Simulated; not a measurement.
# BaAlGeH, PBE0: a self-consistent calculation at fixed positions

Program: an electronic-structure code (development build), plane waves with its own PAW datasets. The cell is strained, with displaced atoms. It was generated, and needn't be a real material.

## Input

Lengths are in Å, energies in eV and positions fractional. Keys for the starting density, mixing and convergence are left out.

```yaml
crystal:
  lattice:
    - [2.181174, 3.927331, -0.041563]
    - [-2.161157, 3.915774, -0.007257]
    - [-0.041184, -0.033838, 5.160323]
  atoms:
    - { symbol: Ba, position: [0.992353, 0.994557, 0.005133] }
    - { symbol: Al, position: [0.67354, 0.66508, 0.538861] }
    - { symbol: Ge, position: [0.333608, 0.332597, 0.457578] }
    - { symbol: H, position: [0.671459, 0.656941, 0.872793] }
kpoints:
  mp_grid: { grid: [3, 3, 2], shift: [0, 0, 0] }
magnetization:
  spin_polarized: false
scf:
  occupations: { method: fermi_dirac, width: 0.0138 }
hamiltonian:
  pseudopotentials: { kind: paw }
  xc: pbe0
basis:
  ecutwfc: 420
```

## Result

The hybrid ran on the mesh above. Its free energy and density were then corrected to a 5×5×4 mesh, by adding the change that a PBE run showed between the two meshes.

- Free energy: -10805.4085 eV per cell, -2701.3521 eV per atom (its zero depends on the PAW datasets)
- Valence electrons: 28
- k-points at the start of the run: 10
- Spin: not polarised

Electrons near each atom are the smooth valence density's integral over a sphere (radii in Å: Ba 1.40, Al 1.40, Ge 1.40, H 0.66). The spheres may overlap, only waves up to 11 Å⁻¹ are summed, and the values aren't ionic charges.

| Atom | Electrons |
|---|---|
| Ba 1 | 7.36 |
| Al 2 | 2.13 |
| Ge 3 | 12.98 |
| H 4 | 0.69 |

Long-wave Fourier components of the smooth valence density, as its integral over the cell times exp(-iG·r), in electrons:

| h k l | d, Å | Re | Im |
|---|---|---|---|
| 0 0 1 | 5.160 | -6.17 | -2.35 |
| 1 1 0 | 3.921 | -1.60 | 8.41 |
| 1 0 0 | 3.807 | -1.55 | -7.67 |
| 0 1 0 | 3.791 | -1.61 | -7.83 |
| 1 1 -1 | 3.141 | 5.63 | -8.88 |
| 1 1 1 | 3.103 | 11.3 | -7.13 |
| 1 0 -1 | 3.093 | 11.3 | 7.56 |
| 0 1 1 | 3.066 | 5.35 | 9.16 |
| 0 1 -1 | 3.044 | 10.9 | 7.54 |
| 1 0 1 | 3.034 | 5.32 | 9.20 |
| 0 0 2 | 2.580 | 10.0 | 4.89 |
| 2 1 0 | 2.245 | 10.0 | 0.22 |
| 1 2 0 | 2.235 | 9.97 | 0.29 |
| 1 -1 0 | 2.171 | 9.58 | -0.08 |

This state isn't known to be the ground state.
